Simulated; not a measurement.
# AuAgCs2Cl6, r2SCAN: a self-consistent calculation at fixed positions

Program: an electronic-structure code (development build), plane waves with its own PAW datasets. The cell matches entry 1010202 of the Crystallography Open Database, at 0.986 times its volume per atom.

## Input

Lengths are in Å, energies in eV and positions fractional. Keys for the starting density, mixing and convergence are left out.

```yaml
crystal:
  lattice:
    - [0.0, 7.344416, 0.0]
    - [7.344416, 0.0, 0.0]
    - [3.672208, 3.672208, -5.478456]
  atoms:
    - { symbol: Au, position: [0.0, 0.0, 0.0] }
    - { symbol: Ag, position: [0.5, 0.5, 0.0] }
    - { symbol: Cs, position: [0.75, 0.25, 0.5] }
    - { symbol: Cs, position: [0.25, 0.75, 0.5] }
    - { symbol: Cl, position: [0.285, 0.285, 0.43] }
    - { symbol: Cl, position: [0.715, 0.715, 0.57] }
    - { symbol: Cl, position: [0.22, 0.22, 0.0] }
    - { symbol: Cl, position: [0.22, 0.78, 0.0] }
    - { symbol: Cl, position: [0.78, 0.78, 0.0] }
    - { symbol: Cl, position: [0.78, 0.22, 0.0] }
kpoints:
  mp_grid: { grid: [3, 3, 4], shift: [0.0, 0.0, 0.5] }
magnetization:
  spin_polarized: false
scf:
  occupations: { method: fermi_dirac }
  lower_state_search: "off"
hamiltonian:
  pseudopotentials: { kind: paw }
  xc: r2scan
basis:
  ecutwfc: 500
```

## Result

- Free energy: -38653.5836 eV per cell, -3865.3584 eV per atom (its zero depends on the PAW datasets)
- Energy extrapolated to zero smearing: -38653.5825 eV per cell
- Valence electrons: 98
- k-points at the start of the run: 12
- Spin: not polarised

Electrons near each atom are the smooth valence density's integral over a sphere (radii in Å: Au 1.40, Ag 1.40, Cs 1.40, Cl 1.28). The spheres may overlap, only waves up to 11 Å⁻¹ are summed, and the values aren't ionic charges.

| Atom | Electrons |
|---|---|
| Au 1 | 18.06 |
| Ag 2 | 18.03 |
| Cs 3 | 6.67 |
| Cs 4 | 6.67 |
| Cl 5 | 6.25 |
| Cl 6 | 6.25 |
| Cl 7 | 6.27 |
| Cl 8 | 6.27 |
| Cl 9 | 6.27 |
| Cl 10 | 6.27 |

Long-wave Fourier components of the smooth valence density, as its integral over the cell times exp(-iG·r), in electrons:

| h k l | d, Å | Re | Im |
|---|---|---|---|
| 0 1 0 | 6.101 | 1.46 | 0.00 |
| 0 1 1 | 6.101 | 1.46 | 0.00 |
| 1 0 0 | 6.101 | 1.46 | 0.00 |
| 1 0 1 | 6.101 | 1.46 | 0.00 |
| 0 0 1 | 5.479 | 32.6 | 0.00 |
| 1 1 1 | 5.193 | 32.3 | 0.00 |
| 1 -1 0 | 5.193 | 32.3 | 0.00 |
| 1 1 0 | 3.769 | 29.0 | 0.00 |
| 1 1 2 | 3.769 | 29.0 | 0.00 |
| 1 -1 1 | 3.769 | 29.0 | 0.00 |
| 1 -1 -1 | 3.769 | 29.0 | 0.00 |
| 0 2 1 | 3.672 | 28.5 | 0.00 |
| 2 0 1 | 3.672 | 28.5 | 0.00 |
| 0 1 2 | 3.270 | 6.87 | 0.00 |

This state isn't known to be the ground state.
